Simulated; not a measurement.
# Ta2O5, PBE with spin-orbit coupling: a self-consistent calculation at fixed positions

Program: an electronic-structure code (development build), plane waves with its own PAW datasets. The cell is strained, with displaced atoms. It was generated, and needn't be a real material.

## Input

Lengths are in Å, energies in eV and positions fractional. Keys for the starting density, mixing and convergence are left out.

```yaml
crystal:
  lattice:
    - [2.62792019, 2.37871225, -0.0045231]
    - [2.61968122, -2.36955087, 0.01571588]
    - [1.82414675, 0.02715476, -5.58335788]
  atoms:
    - { symbol: Ta, position: [0.22418297, 0.21322398, 0.73469774] }
    - { symbol: Ta, position: [0.80261631, 0.78195883, 0.26748854] }
    - { symbol: O, position: [0.34834983, 0.02848609, 0.05916689] }
    - { symbol: O, position: [0.97651715, 0.65380789, 0.93002108] }
    - { symbol: O, position: [0.76833371, 0.40205722, 0.68017402] }
    - { symbol: O, position: [0.58218662, 0.24086877, 0.31850931] }
    - { symbol: O, position: [0.21024856, 0.80345292, 0.49966297] }
kpoints:
  mp_grid: { grid: [5, 5, 3], shift: [0.0, 0.5, 0.5] }
magnetization:
  noncollinear: true
  spin_orbit: true
scf:
  occupations: { method: methfessel_paxton, width: 0.2552 }
hamiltonian:
  pseudopotentials: { kind: paw_fr }
  xc: pbe
basis:
  ecutwfc: 420
```

## Result

- Free energy: -22748.4636 eV per cell, -3249.7805 eV per atom (its zero depends on the PAW datasets)
- Energy extrapolated to zero smearing: -22748.4645 eV per cell
- Valence electrons: 56
- k-points at the start of the run: 38
- Spin: spinor wavefunctions, with every site's spin moment under 0.01 μB

Electrons near each atom are the smooth valence density's integral over a sphere (radii in Å: Ta 1.40, O 0.95). The spheres may overlap, only waves up to 11 Å⁻¹ are summed, and the values aren't ionic charges.

| Atom | Electrons |
|---|---|
| Ta 1 | 11.90 |
| Ta 2 | 11.69 |
| O 3 | 5.76 |
| O 4 | 5.75 |
| O 5 | 5.95 |
| O 6 | 5.91 |
| O 7 | 5.78 |

Long-wave Fourier components of the smooth valence density, as its integral over the cell times exp(-iG·r), in electrons:

| h k l | d, Å | Re | Im |
|---|---|---|---|
| 0 0 1 | 5.587 | -2.01 | 0.35 |
| 1 0 0 | 3.441 | 3.11 | -1.05 |
| 0 1 0 | 3.439 | 3.07 | 0.11 |
| 1 0 1 | 3.267 | 11.2 | 4.65 |
| 0 1 1 | 3.243 | 11.3 | -5.03 |
| 0 0 2 | 2.793 | -6.85 | 0.53 |
| 0 1 -1 | 2.691 | -6.29 | 6.91 |
| 1 0 -1 | 2.680 | -6.00 | -6.80 |
| 1 1 1 | 2.596 | -0.94 | -0.08 |
| 1 1 0 | 2.496 | -6.92 | 0.48 |
| 1 0 2 | 2.447 | -1.83 | -7.60 |
| 0 1 2 | 2.427 | -1.35 | 7.58 |
| 1 -1 0 | 2.374 | -1.45 | -15.7 |
| 1 1 2 | 2.235 | -3.67 | -1.36 |

This state isn't known to be the ground state.
